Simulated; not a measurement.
# RhFe, a composed functional: a self-consistent calculation at fixed positions

Program: an electronic-structure code (development build), plane waves with its own PAW datasets. The cell matches entry 1541194 of the Crystallography Open Database, at 0.976 times its volume per atom.

## Input

Lengths are in Å, energies in eV and positions fractional. Keys for the starting density, mixing and convergence are left out.

```yaml
crystal:
  lattice:
    - [2.969022, 0.0, 0.0]
    - [0.0, 2.969022, 0.0]
    - [0.0, 0.0, 2.969022]
  atoms:
    - { symbol: Rh, position: [0.5, 0.5, 0.5], spin: 1.0 }
    - { symbol: Fe, position: [0.0, 0.0, 0.0], spin: 4.0 }
kpoints:
  mp_grid: { grid: [6, 6, 6], shift: [0, 0, 0] }
magnetization:
  spin_polarized: true
scf:
  occupations: { method: fermi_dirac, width: 0.0351 }
hamiltonian:
  pseudopotentials: { kind: paw }
  xc: { exchange: pbe, correlation: pbe, exx: { coeff: 0.255 } }
basis:
  ecutwfc: 420
```

## Result

- Free energy: -10884.4216 eV per cell, -5442.2108 eV per atom (its zero depends on the PAW datasets)
- Energy extrapolated to zero smearing: -10884.4213 eV per cell
- Valence electrons: 33
- k-points at the start of the run: 20
- Spin: collinear
- Total spin moment of the cell: about 4.5 μB

Electrons near each atom are the smooth valence density's integral over a sphere (radii in Å: Rh 1.40, Fe 1.40). The spheres may overlap, only waves up to 11 Å⁻¹ are summed, and the values aren't ionic charges. The spin moments are the program's own, from other spheres that don't overlap.

| Atom | Electrons | Spin moment, μB |
|---|---|---|
| Rh 1 | 16.53 | 1.05 |
| Fe 2 | 15.71 | 3.61 |

Long-wave Fourier components of the smooth valence density, as its integral over the cell times exp(-iG·r), in electrons:

| h k l | d, Å | Re | Im |
|---|---|---|---|
| 0 0 1 | 2.969 | 0.63 | 0.00 |
| 0 1 0 | 2.969 | 0.62 | 0.00 |
| 1 0 0 | 2.969 | 0.63 | 0.00 |
| 0 1 1 | 2.099 | 15.8 | 0.00 |
| 0 1 -1 | 2.099 | 15.8 | 0.00 |
| 1 0 1 | 2.099 | 15.9 | 0.00 |
| 1 0 -1 | 2.099 | 15.8 | 0.00 |
| 1 1 0 | 2.099 | 15.8 | 0.00 |
| 1 -1 0 | 2.099 | 15.8 | 0.00 |
| 1 1 1 | 1.714 | 2.05 | 0.00 |
| 1 1 -1 | 1.714 | 2.01 | 0.00 |
| 1 -1 1 | 1.714 | 2.05 | 0.00 |
| 1 -1 -1 | 1.714 | 2.01 | 0.00 |
| 0 0 2 | 1.484 | 9.50 | 0.00 |

This state isn't known to be the ground state.
